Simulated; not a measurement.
# Si4Hf4Pt4, a composed functional: a self-consistent calculation at fixed positions

Program: an electronic-structure code (development build), plane waves with its own PAW datasets. The cell is a slab in vacuum. It was generated, and needn't be a real material.

## Input

Lengths are in Å, energies in eV and positions fractional. Keys for the starting density, mixing and convergence are left out.

```yaml
crystal:
  lattice:
    - [7.51408, 0.0, 0.0]
    - [0.065492, 6.620534, 0.0]
    - [0.0, 0.0, 19.00818476]
  atoms:
    - { symbol: Si, position: [0.614289, 0.752314, 0.44836764] }
    - { symbol: Si, position: [0.126571, 0.730097, 0.54972061] }
    - { symbol: Si, position: [0.881327, 0.253409, 0.44717579] }
    - { symbol: Si, position: [0.381264, 0.239149, 0.55282421] }
    - { symbol: Hf, position: [0.174832, 0.019817, 0.44835897] }
    - { symbol: Hf, position: [0.682605, 0.469663, 0.55202965] }
    - { symbol: Hf, position: [0.326915, 0.527712, 0.44997876] }
    - { symbol: Hf, position: [0.829794, 0.966326, 0.55148438] }
    - { symbol: Pt, position: [0.568294, 0.141997, 0.4476324] }
    - { symbol: Pt, position: [0.06569, 0.35566, 0.55073181] }
    - { symbol: Pt, position: [0.943121, 0.653349, 0.44857761] }
    - { symbol: Pt, position: [0.4449, 0.844901, 0.5521123] }
kpoints:
  mp_grid: { grid: [3, 3, 1], shift: [0.0, 0.0, 0.0] }
magnetization:
  spin_polarized: false
scf:
  occupations: { method: fermi_dirac }
  lower_state_search: "off"
hamiltonian:
  pseudopotentials: { kind: paw }
  xc: { exchange: r2scan, correlation: pbe }
efield:
  axis: 3
  dipole_correction: true
basis:
  ecutwfc: 500
```

## Result

- Free energy: -115616.2672 eV per cell, -9634.6889 eV per atom (its zero depends on the PAW datasets)
- Energy extrapolated to zero smearing: -115616.1068 eV per cell
- Valence electrons: 192
- k-points at the start of the run: 5
- Spin: not polarised

Electrons near each atom are the smooth valence density's integral over a sphere (radii in Å: Si 1.40, Hf 1.40, Pt 1.40). The spheres may overlap, only waves up to 11 Å⁻¹ are summed, and the values aren't ionic charges.

| Atom | Electrons |
|---|---|
| Si 1 | 3.53 |
| Si 2 | 3.60 |
| Si 3 | 3.47 |
| Si 4 | 3.43 |
| Hf 5 | 23.75 |
| Hf 6 | 23.74 |
| Hf 7 | 23.81 |
| Hf 8 | 23.74 |
| Pt 9 | 17.02 |
| Pt 10 | 17.06 |
| Pt 11 | 17.04 |
| Pt 12 | 17.04 |

Long-wave Fourier components of the smooth valence density, as its integral over the cell times exp(-iG·r), in electrons:

| h k l | d, Å | Re | Im |
|---|---|---|---|
| 0 0 1 | 19.008 | -179 | 0.14 |
| 0 0 2 | 9.504 | 145 | -0.23 |
| 1 0 0 | 7.514 | 1.31 | 0.53 |
| 1 0 1 | 6.988 | -17.1 | -0.34 |
| 1 0 -1 | 6.988 | 14.5 | -0.46 |
| 0 1 0 | 6.620 | -0.09 | 2.96 |
| 0 0 3 | 6.336 | -96.0 | 0.23 |
| 0 1 1 | 6.252 | 0.25 | -3.78 |
| 0 1 -1 | 6.252 | 0.10 | -1.83 |
| 1 0 2 | 5.894 | 30.8 | -0.13 |
| 1 0 -2 | 5.894 | -28.4 | 0.23 |
| 0 1 2 | 5.432 | -0.57 | 4.09 |
| 0 1 -2 | 5.432 | -0.24 | 0.65 |
| 1 1 0 | 4.992 | 6.72 | 1.20 |

This state isn't known to be the ground state.
